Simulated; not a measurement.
# Cs3Ga7, PBE: a self-consistent calculation at fixed positions

Program: an electronic-structure code (development build), plane waves with its own PAW datasets. The cell is a known structure type with other elements put in, then strained and with its atoms displaced. It was generated, and needn't be a real material.

## Input

Lengths are in Å, energies in eV and positions fractional. Keys for the starting density, mixing and convergence are left out.

```yaml
crystal:
  lattice:
    - [-0.060021, 4.957523, 4.982382]
    - [4.917139, -0.011525, 4.933886]
    - [4.927719, 4.919608, -0.022106]
  atoms:
    - { symbol: Cs, position: [0.748398, 0.747953, 0.750044] }
    - { symbol: Cs, position: [0.25302, 0.257971, 0.245042] }
    - { symbol: Cs, position: [0.002766, 0.993485, 0.005661] }
    - { symbol: Ga, position: [0.498991, 0.493051, 0.513248] }
    - { symbol: Ga, position: [0.302347, 0.705255, 0.717228] }
    - { symbol: Ga, position: [0.701689, 0.306978, 0.695812] }
    - { symbol: Ga, position: [0.717223, 0.287017, 0.297413] }
    - { symbol: Ga, position: [0.297236, 0.696235, 0.298271] }
    - { symbol: Ga, position: [0.688112, 0.700382, 0.317823] }
    - { symbol: Ga, position: [0.296061, 0.290001, 0.709923] }
kpoints:
  mp_grid: { grid: [3, 3, 3], shift: [0.5, 0.0, 0.5] }
magnetization:
  spin_polarized: false
scf:
  occupations: { method: gaussian, width: 0.277 }
  lower_state_search: "off"
hamiltonian:
  pseudopotentials: { kind: paw }
  xc: pbe
basis:
  ecutwfc: 420
```

## Result

- Free energy: -43479.1687 eV per cell, -4347.9169 eV per atom (its zero depends on the PAW datasets)
- Energy extrapolated to zero smearing: -43479.1332 eV per cell
- Valence electrons: 118
- k-points at the start of the run: 14
- Spin: not polarised

Electrons near each atom are the smooth valence density's integral over a sphere (radii in Å: Cs 1.40, Ga 1.40). The spheres may overlap, only waves up to 11 Å⁻¹ are summed, and the values aren't ionic charges.

| Atom | Electrons |
|---|---|
| Cs 1 | 6.75 |
| Cs 2 | 6.74 |
| Cs 3 | 6.87 |
| Ga 4 | 14.62 |
| Ga 5 | 12.34 |
| Ga 6 | 12.61 |
| Ga 7 | 12.27 |
| Ga 8 | 12.31 |
| Ga 9 | 12.49 |
| Ga 10 | 12.36 |

Long-wave Fourier components of the smooth valence density, as its integral over the cell times exp(-iG·r), in electrons:

| h k l | d, Å | Re | Im |
|---|---|---|---|
| 1 0 0 | 5.778 | -26.0 | -0.20 |
| 0 0 1 | 5.720 | -25.6 | 1.54 |
| 0 1 0 | 5.704 | -25.7 | -0.49 |
| 1 1 1 | 5.686 | -22.9 | 0.75 |
| 1 1 0 | 4.969 | 31.9 | -1.47 |
| 0 1 1 | 4.952 | 30.5 | -1.04 |
| 1 0 1 | 4.944 | 31.7 | -4.91 |
| 1 0 -1 | 3.533 | 9.09 | -1.33 |
| 1 -1 0 | 3.516 | 8.61 | 1.17 |
| 2 1 1 | 3.514 | 8.55 | -4.27 |
| 0 1 -1 | 3.496 | 9.71 | 1.25 |
| 1 2 1 | 3.483 | 7.24 | 0.69 |
| 1 1 2 | 3.482 | 7.52 | -1.40 |
| 2 1 0 | 3.013 | -0.49 | 1.95 |

This state isn't known to be the ground state.
